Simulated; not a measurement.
# Gd2Ru2K2O6, PBE +U: a self-consistent calculation at fixed positions

Program: an electronic-structure code (development build), plane waves with its own PAW datasets. The cell is a known structure type with other elements put in, at an estimated volume. It was generated, and needn't be a real material.

## Input

Lengths are in Å, energies in eV and positions fractional. Keys for the starting density, mixing and convergence are left out.

```yaml
crystal:
  lattice:
    - [0.0, 3.924739, 0.0]
    - [6.53581, -1.962369, 0.0]
    - [1.831043, 0.0, -7.117494]
  atoms:
    - { symbol: Gd, position: [0.65021, 0.30042, 0.92374], spin: 7.0 }
    - { symbol: Gd, position: [0.34979, 0.69958, 0.07626], spin: 7.0 }
    - { symbol: Ru, position: [0.00698, 0.01396, 0.22077], spin: -2.0 }
    - { symbol: Ru, position: [0.99302, 0.98604, 0.77923], spin: -2.0 }
    - { symbol: K, position: [0.35638, 0.71276, 0.5629] }
    - { symbol: K, position: [0.64362, 0.28724, 0.4371] }
    - { symbol: O, position: [0.8295, 0.659, 0.8691] }
    - { symbol: O, position: [0.1705, 0.341, 0.1309] }
    - { symbol: O, position: [0.4938, 0.9876, 0.8063] }
    - { symbol: O, position: [0.5062, 0.0124, 0.1937] }
    - { symbol: O, position: [0.1528, 0.3056, 0.7275] }
    - { symbol: O, position: [0.8472, 0.6944, 0.2725] }
kpoints:
  mp_grid: { grid: [5, 3, 3], shift: [0.0, 0.0, 0.5] }
magnetization:
  spin_polarized: true
scf:
  occupations: { method: fermi_dirac }
hamiltonian:
  pseudopotentials: { kind: paw }
  xc: pbe
  hubbard:
    sites: [{ species: Gd, l: f, u_eff: 3.16 }]
    projectors: all-electron-ortho-atomic
basis:
  ecutwfc: 420
```

## Result

- Free energy: -36909.4724 eV per cell, -3075.7894 eV per atom (its zero depends on the PAW datasets)
- Energy extrapolated to zero smearing: -36909.3758 eV per cell
- Valence electrons: 122
- k-points at the start of the run: 23
- Spin: collinear
- Total spin moment of the cell: about 10.4 μB

Electrons near each atom are the smooth valence density's integral over a sphere (radii in Å: Gd 1.40, Ru 1.40, K 1.40, O 0.95). The spheres may overlap, only waves up to 11 Å⁻¹ are summed, and the values aren't ionic charges. The spin moments are the program's own, from other spheres that don't overlap.

| Atom | Electrons | Spin moment, μB |
|---|---|---|
| Gd 1 | 15.76 | 6.82 |
| Gd 2 | 15.76 | 6.82 |
| Ru 3 | 15.42 | -1.01 |
| Ru 4 | 15.42 | -1.01 |
| K 5 | 7.90 | 0.00 |
| K 6 | 7.90 | 0.00 |
| O 7 | 5.67 | -0.07 |
| O 8 | 5.67 | -0.07 |
| O 9 | 5.76 | -0.14 |
| O 10 | 5.76 | -0.14 |
| O 11 | 5.65 | -0.09 |
| O 12 | 5.65 | -0.09 |

Long-wave Fourier components of the smooth valence density, as its integral over the cell times exp(-iG·r), in electrons:

| h k l | d, Å | Re | Im |
|---|---|---|---|
| 0 0 1 | 7.117 | 29.1 | 0.00 |
| 0 1 0 | 6.330 | 16.1 | 0.00 |
| 0 1 1 | 5.452 | 7.94 | 0.00 |
| 0 1 -1 | 4.235 | -7.07 | 0.00 |
| 1 0 0 | 3.749 | 1.61 | 0.00 |
| 1 -1 0 | 3.749 | 1.61 | 0.00 |
| 0 0 2 | 3.559 | -16.1 | 0.00 |
| 0 1 2 | 3.497 | -15.5 | 0.00 |
| 1 0 1 | 3.422 | -6.71 | 0.00 |
| 1 -1 -1 | 3.422 | -6.71 | 0.00 |
| 1 0 -1 | 3.220 | 1.32 | 0.00 |
| 1 -1 1 | 3.220 | 1.32 | 0.00 |
| 0 2 1 | 3.203 | -10.4 | 0.00 |
| 0 2 0 | 3.165 | -9.00 | 0.00 |

This state isn't known to be the ground state.
